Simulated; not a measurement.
# Fe4Se8, a composed functional: a self-consistent calculation at fixed positions

Program: an electronic-structure code (development build), plane waves with its own PAW datasets. The cell is a known structure type with other elements put in, then strained and with its atoms displaced. It was generated, and needn't be a real material.

## Input

Lengths are in Å, energies in eV and positions fractional. Keys for the starting density, mixing and convergence are left out.

```yaml
crystal:
  lattice:
    - [6.012879, -0.108736, -0.132701]
    - [-0.108736, 6.110679, 0.125779]
    - [-0.132701, 0.125779, 6.009089]
  atoms:
    - { symbol: Fe, position: [0.977064, 0.988004, 0.000212], spin: 4.0 }
    - { symbol: Fe, position: [0.511619, 0.01747, 0.505629], spin: 4.0 }
    - { symbol: Fe, position: [0.51493, 0.507214, 0.018588], spin: 4.0 }
    - { symbol: Fe, position: [0.985025, 0.496379, 0.501311], spin: 4.0 }
    - { symbol: Se, position: [0.365279, 0.387269, 0.37731] }
    - { symbol: Se, position: [0.13113, 0.593047, 0.89465] }
    - { symbol: Se, position: [0.866522, 0.10898, 0.61635] }
    - { symbol: Se, position: [0.634262, 0.865483, 0.129372] }
    - { symbol: Se, position: [0.626544, 0.614687, 0.619812] }
    - { symbol: Se, position: [0.891297, 0.358847, 0.123792] }
    - { symbol: Se, position: [0.121436, 0.882212, 0.393065] }
    - { symbol: Se, position: [0.376825, 0.130527, 0.874747] }
kpoints:
  mp_grid: { grid: [3, 3, 3], shift: [0.0, 0.5, 0.0] }
magnetization:
  spin_polarized: true
scf:
  occupations: { method: fermi_dirac }
hamiltonian:
  pseudopotentials: { kind: paw }
  xc: { exchange: { b88: 0.31, slater: 0.69 }, correlation: pbe }
basis:
  ecutwfc: 420
```

## Result

- Free energy: -60785.8672 eV per cell, -5065.4889 eV per atom (its zero depends on the PAW datasets)
- Energy extrapolated to zero smearing: -60785.7802 eV per cell
- Valence electrons: 192
- k-points at the start of the run: 14
- Spin: collinear, with every site's spin moment under 0.01 μB

Electrons near each atom are the smooth valence density's integral over a sphere (radii in Å: Fe 1.40, Se 1.40). The spheres may overlap, only waves up to 11 Å⁻¹ are summed, and the values aren't ionic charges.

| Atom | Electrons |
|---|---|
| Fe 1 | 15.70 |
| Fe 2 | 15.76 |
| Fe 3 | 15.78 |
| Fe 4 | 15.70 |
| Se 5 | 14.95 |
| Se 6 | 14.94 |
| Se 7 | 15.07 |
| Se 8 | 14.99 |
| Se 9 | 14.92 |
| Se 10 | 15.01 |
| Se 11 | 14.92 |
| Se 12 | 14.85 |

Long-wave Fourier components of the smooth valence density, as its integral over the cell times exp(-iG·r), in electrons:

| h k l | d, Å | Re | Im |
|---|---|---|---|
| 0 1 0 | 6.104 | -1.77 | -2.38 |
| 1 0 0 | 6.006 | 1.33 | 5.38 |
| 0 0 1 | 6.001 | -1.21 | -2.10 |
| 0 1 1 | 4.368 | -1.17 | 2.92 |
| 1 -1 0 | 4.357 | 3.79 | 5.25 |
| 1 0 -1 | 4.340 | 0.60 | 0.61 |
| 1 1 0 | 4.209 | -1.45 | 4.03 |
| 0 1 -1 | 4.196 | -4.44 | -1.03 |
| 1 0 1 | 4.157 | 0.66 | -1.46 |
| 1 -1 -1 | 3.631 | 12.0 | 7.28 |
| 1 1 -1 | 3.450 | 13.4 | 2.53 |
| 1 1 1 | 3.442 | 11.0 | -1.86 |
| 1 -1 1 | 3.429 | 18.3 | 3.12 |
| 0 2 0 | 3.052 | 51.9 | -0.63 |

This state isn't known to be the ground state.
